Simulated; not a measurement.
# AlMg2, LDA: a self-consistent calculation at fixed positions

Program: an electronic-structure code (development build), plane waves with its own PAW datasets. The cell is a known structure type with other elements put in, at an estimated volume. It was generated, and needn't be a real material.

## Input

Lengths are in Å, energies in eV and positions fractional. Keys for the starting density, mixing and convergence are left out.

```yaml
crystal:
  lattice:
    - [0.0, 3.158595, 3.158595]
    - [3.158595, 0.0, 3.158595]
    - [3.158595, 3.158595, 0.0]
  atoms:
    - { symbol: Al, position: [0.0, 0.0, 0.0] }
    - { symbol: Mg, position: [0.25, 0.25, 0.25] }
    - { symbol: Mg, position: [0.75, 0.75, 0.75] }
kpoints:
  mp_grid: { grid: [5, 5, 5], shift: [0.0, 0.0, 0.0] }
magnetization:
  spin_polarized: false
scf:
  occupations: { method: gaussian, width: 0.1029 }
  lower_state_search: "off"
hamiltonian:
  pseudopotentials: { kind: paw }
  xc: lda
basis:
  ecutwfc: 420
```

## Result

- Free energy: -4315.5330 eV per cell, -1438.5110 eV per atom (its zero depends on the PAW datasets)
- Energy extrapolated to zero smearing: -4315.5261 eV per cell
- Valence electrons: 23
- k-points at the start of the run: 10
- Spin: not polarised

Electrons near each atom are the smooth valence density's integral over a sphere (radii in Å: Al 1.40, Mg 1.40). The spheres may overlap, only waves up to 11 Å⁻¹ are summed, and the values aren't ionic charges.

| Atom | Electrons |
|---|---|
| Al 1 | 2.22 |
| Mg 2 | 9.07 |
| Mg 3 | 9.07 |

Long-wave Fourier components of the smooth valence density, as its integral over the cell times exp(-iG·r), in electrons:

| h k l | d, Å | Re | Im |
|---|---|---|---|
| 0 1 0 | 3.647 | 1.01 | 0.00 |
| 1 0 0 | 3.647 | 1.01 | 0.00 |
| 1 1 1 | 3.647 | 1.01 | 0.00 |
| 0 0 1 | 3.647 | 1.01 | 0.00 |
| 1 1 0 | 3.159 | -13.8 | 0.00 |
| 0 1 1 | 3.159 | -13.8 | 0.00 |
| 1 0 1 | 3.159 | -13.8 | 0.00 |
| 1 -1 0 | 2.233 | 12.2 | 0.00 |
| 1 2 1 | 2.233 | 12.2 | 0.00 |
| 2 1 1 | 2.233 | 12.2 | 0.00 |
| 0 1 -1 | 2.233 | 12.2 | 0.00 |
| 1 0 -1 | 2.233 | 12.2 | 0.00 |
| 1 1 2 | 2.233 | 12.2 | 0.00 |
| 0 2 1 | 1.905 | -0.19 | 0.00 |

This state isn't known to be the ground state.
